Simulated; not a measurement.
# Al6Zr2, a composed functional: a self-consistent calculation at fixed positions

Program: an electronic-structure code (development build), plane waves with its own PAW datasets. The cell is a crystal's, with a point defect. It was generated, and needn't be a real material.

## Input

Lengths are in Å, energies in eV and positions fractional. Keys for the starting density, mixing and convergence are left out.

```yaml
crystal:
  lattice:
    - [0.065158, 3.960685, 0.047778]
    - [4.196854, 0.065158, -0.031946]
    - [2.200043, 1.909669, -8.690953]
  atoms:
    - { symbol: Al, position: [0.751216, 0.332543, 0.503627] }
    - { symbol: Al, position: [0.345576, 0.670751, 0.549075] }
    - { symbol: Al, position: [0.189885, 0.075095, 0.733398] }
    - { symbol: Zr, position: [0.803753, 0.881572, 0.240144] }
    - { symbol: Al, position: [0.526149, 0.083315, 0.023491] }
    - { symbol: Al, position: [0.015465, 0.344865, 0.017348] }
    - { symbol: Zr, position: [0.309707, 0.447551, 0.266373] }
    - { symbol: Al, position: [0.638989, 0.609839, 0.744197] }
kpoints:
  mp_grid: { grid: [5, 5, 2], shift: [0.0, 0.5, 0.5] }
magnetization:
  spin_polarized: false
scf:
  occupations: { method: cold, width: 0.0736 }
  lower_state_search: "off"
hamiltonian:
  pseudopotentials: { kind: paw }
  xc: { exchange: { pbe: 0.19, slater: 0.81 }, correlation: vwn5 }
basis:
  ecutwfc: 420
```

## Result

- Free energy: -11329.8174 eV per cell, -1416.2272 eV per atom (its zero depends on the PAW datasets)
- Energy extrapolated to zero smearing: -11329.8176 eV per cell
- Valence electrons: 42
- k-points at the start of the run: 25
- Spin: not polarised

Electrons near each atom are the smooth valence density's integral over a sphere (radii in Å: Al 1.40, Zr 1.40). The spheres may overlap, only waves up to 11 Å⁻¹ are summed, and the values aren't ionic charges.

| Atom | Electrons |
|---|---|
| Al 1 | 2.42 |
| Al 2 | 2.52 |
| Al 3 | 2.09 |
| Zr 4 | 10.56 |
| Al 5 | 2.59 |
| Al 6 | 2.51 |
| Zr 7 | 10.35 |
| Al 8 | 2.21 |

Long-wave Fourier components of the smooth valence density, as its integral over the cell times exp(-iG·r), in electrons:

| h k l | d, Å | Re | Im |
|---|---|---|---|
| 0 0 1 | 8.696 | -0.70 | -16.6 |
| 0 0 2 | 4.348 | -13.9 | -1.48 |
| 0 1 1 | 4.093 | 4.87 | 0.39 |
| 0 1 0 | 4.063 | -2.39 | 1.38 |
| 1 0 0 | 3.880 | -1.30 | 0.27 |
| 1 0 1 | 3.840 | 1.72 | 0.84 |
| 0 1 2 | 3.425 | 1.79 | -5.89 |
| 0 1 -1 | 3.373 | 0.22 | -1.86 |
| 1 0 -1 | 3.307 | 0.36 | 1.14 |
| 1 0 2 | 3.233 | 1.70 | -0.20 |
| 1 1 1 | 2.926 | 10.3 | 2.35 |
| 0 0 3 | 2.899 | 1.03 | 10.2 |
| 1 -1 0 | 2.834 | 8.16 | 6.93 |
| 1 1 0 | 2.779 | -1.64 | 9.32 |

This state isn't known to be the ground state.
